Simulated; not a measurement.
# F6CrHg, r2SCAN: a self-consistent calculation at fixed positions

Program: an electronic-structure code (development build), plane waves with its own PAW datasets. The cell is strained, with displaced atoms. It was generated, and needn't be a real material.

## Input

Lengths are in Å, energies in eV and positions fractional. Keys for the starting density, mixing and convergence are left out.

```yaml
crystal:
  lattice:
    - [5.251194, -0.00933, -0.007265]
    - [-2.633676, 4.533176, -0.010111]
    - [-0.00135, -3.033719, 4.88615]
  atoms:
    - { symbol: F, position: [0.223961, 0.847522, 0.783634] }
    - { symbol: F, position: [0.933013, 0.171439, 0.760424] }
    - { symbol: F, position: [0.630616, 0.575641, 0.79918] }
    - { symbol: F, position: [0.76284, 0.151608, 0.235407] }
    - { symbol: F, position: [0.075551, 0.884537, 0.209259] }
    - { symbol: F, position: [0.359475, 0.472177, 0.232971] }
    - { symbol: Cr, position: [0.007026, 0.01467, 0.035467] }
    - { symbol: Hg, position: [0.500939, 0.97592, 0.508011] }
kpoints:
  mp_grid: { grid: [4, 5, 4], shift: [0.0, 0.0, 0.5] }
magnetization:
  spin_polarized: false
scf:
  occupations: { method: fermi_dirac }
  lower_state_search: "off"
hamiltonian:
  pseudopotentials: { kind: paw }
  xc: r2scan
total_charge: -1
basis:
  ecutwfc: 500
```

## Result

- Free energy: -22061.8905 eV per cell, -2757.7363 eV per atom (its zero depends on the PAW datasets)
- Energy extrapolated to zero smearing: -22061.7248 eV per cell
- Valence electrons: 77
- k-points at the start of the run: 40
- Spin: not polarised

Electrons near each atom are the smooth valence density's integral over a sphere (radii in Å: F 0.96, Cr 1.40, Hg 1.40). The spheres may overlap, only waves up to 11 Å⁻¹ are summed, and the values aren't ionic charges.

| Atom | Electrons |
|---|---|
| F 1 | 6.73 |
| F 2 | 6.73 |
| F 3 | 6.73 |
| F 4 | 6.74 |
| F 5 | 6.91 |
| F 6 | 6.80 |
| Cr 7 | 15.33 |
| Hg 8 | 18.56 |

Long-wave Fourier components of the smooth valence density, as its integral over the cell times exp(-iG·r), in electrons:

| h k l | d, Å | Re | Im |
|---|---|---|---|
| 0 0 1 | 4.877 | 1.62 | -1.71 |
| 1 -1 0 | 4.344 | -0.27 | 5.04 |
| 0 1 -1 | 4.333 | 0.28 | 1.23 |
| 1 0 0 | 4.326 | 0.02 | -0.85 |
| 1 -1 1 | 3.865 | 28.7 | -7.02 |
| 1 0 -1 | 3.864 | 27.4 | 1.38 |
| 0 1 0 | 3.840 | 27.9 | 1.62 |
| 0 1 -2 | 2.854 | 19.1 | 9.52 |
| 1 -1 -1 | 2.850 | 19.7 | -0.06 |
| 1 0 1 | 2.840 | 18.9 | -2.73 |
| 2 -1 0 | 2.626 | 7.61 | -3.01 |
| 1 -2 1 | 2.621 | 3.28 | -9.07 |
| 1 1 -1 | 2.613 | 4.75 | 3.54 |
| 1 0 -2 | 2.465 | -5.25 | 5.07 |

This state isn't known to be the ground state.
